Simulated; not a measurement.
# Eu2O2Hg, r2SCAN: a self-consistent calculation at fixed positions

Program: an electronic-structure code (development build), plane waves with its own PAW datasets. The cell is a known structure type with other elements put in, then strained and with its atoms displaced. It was generated, and needn't be a real material.

## Input

Lengths are in Å, energies in eV and positions fractional. Keys for the starting density, mixing and convergence are left out.

```yaml
crystal:
  lattice:
    - [0.004093, 3.698316, -0.000941]
    - [3.738898, 0.004093, -0.004701]
    - [1.88065, 1.853037, -7.236526]
  atoms:
    - { symbol: Eu, position: [0.323893, 0.339857, 0.340387] }
    - { symbol: Eu, position: [0.703062, 0.648995, 0.660029] }
    - { symbol: O, position: [0.097014, 0.207521, 0.721808] }
    - { symbol: O, position: [0.889192, 0.787145, 0.293571] }
    - { symbol: Hg, position: [0.905625, 0.947965, 0.989652] }
kpoints:
  mp_grid: { grid: [5, 5, 3], shift: [0.5, 0.0, 0.0] }
magnetization:
  spin_polarized: false
scf:
  occupations: { method: fermi_dirac }
  lower_state_search: standard
hamiltonian:
  pseudopotentials: { kind: paw }
  xc: r2scan
basis:
  ecutwfc: 500
```

## Result

- Free energy: -32513.4328 eV per cell, -6502.6866 eV per atom (its zero depends on the PAW datasets)
- Energy extrapolated to zero smearing: -32513.3194 eV per cell
- Valence electrons: 66
- k-points at the start of the run: 38
- Spin: not polarised

Electrons near each atom are the smooth valence density's integral over a sphere (radii in Å: Eu 1.40, O 0.95, Hg 1.40). The spheres may overlap, only waves up to 11 Å⁻¹ are summed, and the values aren't ionic charges.

| Atom | Electrons |
|---|---|
| Eu 1 | 14.77 |
| Eu 2 | 14.83 |
| O 3 | 5.70 |
| O 4 | 5.61 |
| Hg 5 | 18.75 |

Long-wave Fourier components of the smooth valence density, as its integral over the cell times exp(-iG·r), in electrons:

| h k l | d, Å | Re | Im |
|---|---|---|---|
| 0 0 1 | 7.234 | -0.44 | 1.31 |
| 0 1 1 | 3.622 | 13.3 | 4.93 |
| 0 1 0 | 3.618 | 3.33 | 4.29 |
| 0 0 2 | 3.617 | -3.97 | 2.72 |
| 1 0 1 | 3.583 | 2.33 | 9.83 |
| 1 0 0 | 3.583 | 11.4 | 9.10 |
| 0 1 2 | 2.958 | 24.1 | 6.57 |
| 0 1 -1 | 2.951 | 22.0 | 3.42 |
| 1 0 2 | 2.935 | 19.3 | 7.03 |
| 1 0 -1 | 2.934 | 22.2 | 4.09 |
| 1 1 1 | 2.632 | 31.1 | 8.41 |
| 1 -1 0 | 2.626 | 33.5 | 1.10 |
| 1 1 2 | 2.475 | -3.52 | 9.42 |
| 1 1 0 | 2.472 | -5.76 | 8.46 |

This state isn't known to be the ground state.
